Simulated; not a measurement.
# Ni2Fe2O4, r2SCAN: a self-consistent calculation at fixed positions

Program: an electronic-structure code (development build), plane waves with its own PAW datasets. The cell is a known structure type with other elements put in, at an estimated volume. It was generated, and needn't be a real material.

## Input

Lengths are in Å, energies in eV and positions fractional. Keys for the starting density, mixing and convergence are left out.

```yaml
crystal:
  lattice:
    - [1.36768295, 2.36889523, 0.0]
    - [-1.36768295, 2.36889523, 0.0]
    - [0.0, 0.0, 10.80842467]
  atoms:
    - { symbol: Ni, position: [0.33333, 0.33334, 0.25] }
    - { symbol: Ni, position: [0.66666, 0.66667, 0.75] }
    - { symbol: Fe, position: [0.0, 0.0, 0.0] }
    - { symbol: Fe, position: [0.0, 0.0, 0.5] }
    - { symbol: O, position: [0.33333, 0.33334, 0.0859] }
    - { symbol: O, position: [0.66666, 0.66667, 0.5859] }
    - { symbol: O, position: [0.33333, 0.33334, 0.4141] }
    - { symbol: O, position: [0.66667, 0.66667, 0.9141] }
kpoints:
  mp_grid: { grid: [7, 7, 2], shift: [0.0, 0.0, 0.5] }
magnetization:
  spin_polarized: false
scf:
  occupations: { method: fermi_dirac }
  lower_state_search: "off"
hamiltonian:
  pseudopotentials: { kind: paw }
  xc: r2scan
basis:
  ecutwfc: 500
```

## Result

- Free energy: -22933.4995 eV per cell, -2866.6874 eV per atom (its zero depends on the PAW datasets)
- Energy extrapolated to zero smearing: -22933.3372 eV per cell
- Valence electrons: 92
- k-points at the start of the run: 8
- Spin: not polarised

Electrons near each atom are the smooth valence density's integral over a sphere (radii in Å: Ni 1.38, Fe 1.40, O 0.95). The spheres may overlap, only waves up to 11 Å⁻¹ are summed, and the values aren't ionic charges.

| Atom | Electrons |
|---|---|
| Ni 1 | 18.36 |
| Ni 2 | 18.36 |
| Fe 3 | 18.12 |
| Fe 4 | 18.12 |
| O 5 | 5.96 |
| O 6 | 5.96 |
| O 7 | 5.96 |
| O 8 | 5.96 |

Long-wave Fourier components of the smooth valence density, as its integral over the cell times exp(-iG·r), in electrons:

| h k l | d, Å | Re | Im |
|---|---|---|---|
| 0 0 2 | 5.404 | 6.02 | 0.00 |
| 0 0 4 | 2.702 | 38.1 | 0.00 |
| 0 1 0 | 2.369 | 0.30 | 0.00 |
| 1 0 0 | 2.369 | 0.30 | 0.00 |
| 1 1 0 | 2.369 | 0.30 | 0.00 |
| 0 1 1 | 2.314 | -26.6 | 0.00 |
| 0 1 -1 | 2.314 | 26.6 | 0.00 |
| 1 0 1 | 2.314 | -26.6 | 0.00 |
| 1 0 -1 | 2.314 | 26.6 | 0.00 |
| 1 1 1 | 2.314 | 26.6 | 0.00 |
| 1 1 -1 | 2.314 | -26.6 | 0.00 |
| 0 1 2 | 2.170 | 26.2 | 0.00 |
| 0 1 -2 | 2.170 | 26.2 | 0.00 |
| 1 0 2 | 2.170 | 26.2 | 0.00 |

This state isn't known to be the ground state.
